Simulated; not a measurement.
# K2F6RhNa, PBE with spin-orbit coupling: a self-consistent calculation at fixed positions

Program: an electronic-structure code (development build), plane waves with its own PAW datasets. The cell matches entry 1539957 of the Crystallography Open Database, at 1.045 times its volume per atom.

## Input

Lengths are in Å, energies in eV and positions fractional. Keys for the starting density, mixing and convergence are left out.

```yaml
crystal:
  lattice:
    - [0.0, 4.242954, 4.242954]
    - [4.242954, 0.0, 4.242954]
    - [4.242954, 4.242954, 0.0]
  atoms:
    - { symbol: K, position: [0.25, 0.25, 0.25] }
    - { symbol: K, position: [0.75, 0.75, 0.75] }
    - { symbol: F, position: [0.762, 0.238, 0.238] }
    - { symbol: F, position: [0.238, 0.762, 0.238] }
    - { symbol: F, position: [0.238, 0.762, 0.762] }
    - { symbol: F, position: [0.762, 0.238, 0.762] }
    - { symbol: F, position: [0.238, 0.238, 0.762] }
    - { symbol: F, position: [0.762, 0.762, 0.238] }
    - { symbol: Rh, position: [0.0, 0.0, 0.0] }
    - { symbol: Na, position: [0.5, 0.5, 0.5] }
kpoints:
  mp_grid: { grid: [4, 4, 4], shift: [0.0, 0.0, 0.0] }
magnetization:
  noncollinear: true
  spin_orbit: true
scf:
  occupations: { method: fermi_dirac, width: 0.0102 }
hamiltonian:
  pseudopotentials: { kind: paw_fr }
  xc: pbe
basis:
  ecutwfc: 420
```

## Result

- Free energy: -15824.1524 eV per cell, -1582.4152 eV per atom (its zero depends on the PAW datasets)
- Energy extrapolated to zero smearing: -15824.1524 eV per cell
- Valence electrons: 86
- k-points at the start of the run: 8
- Spin: spinor wavefunctions, with every site's spin moment under 0.01 μB

Electrons near each atom are the smooth valence density's integral over a sphere (radii in Å: K 1.40, F 0.96, Rh 1.40, Na 1.40). The spheres may overlap, only waves up to 11 Å⁻¹ are summed, and the values aren't ionic charges.

| Atom | Electrons |
|---|---|
| K 1 | 7.79 |
| K 2 | 7.79 |
| F 3 | 6.69 |
| F 4 | 6.69 |
| F 5 | 6.69 |
| F 6 | 6.69 |
| F 7 | 6.69 |
| F 8 | 6.69 |
| Rh 9 | 16.43 |
| Na 10 | 8.52 |

Long-wave Fourier components of the smooth valence density, as its integral over the cell times exp(-iG·r), in electrons:

| h k l | d, Å | Re | Im |
|---|---|---|---|
| 0 0 1 | 4.899 | 8.99 | 0.00 |
| 0 1 0 | 4.899 | 8.99 | 0.00 |
| 1 0 0 | 4.899 | 8.99 | 0.00 |
| 1 1 1 | 4.899 | 8.99 | 0.00 |
| 0 1 1 | 4.243 | 20.3 | 0.00 |
| 1 0 1 | 4.243 | 20.3 | 0.00 |
| 1 1 0 | 4.243 | 20.3 | 0.00 |
| 0 1 -1 | 3.000 | 16.5 | 0.00 |
| 1 0 -1 | 3.000 | 16.5 | 0.00 |
| 1 1 2 | 3.000 | 16.5 | 0.00 |
| 1 -1 0 | 3.000 | 16.5 | 0.00 |
| 1 2 1 | 3.000 | 16.5 | 0.00 |
| 2 1 1 | 3.000 | 16.5 | 0.00 |
| 0 1 2 | 2.559 | 2.19 | 0.00 |

This state isn't known to be the ground state.
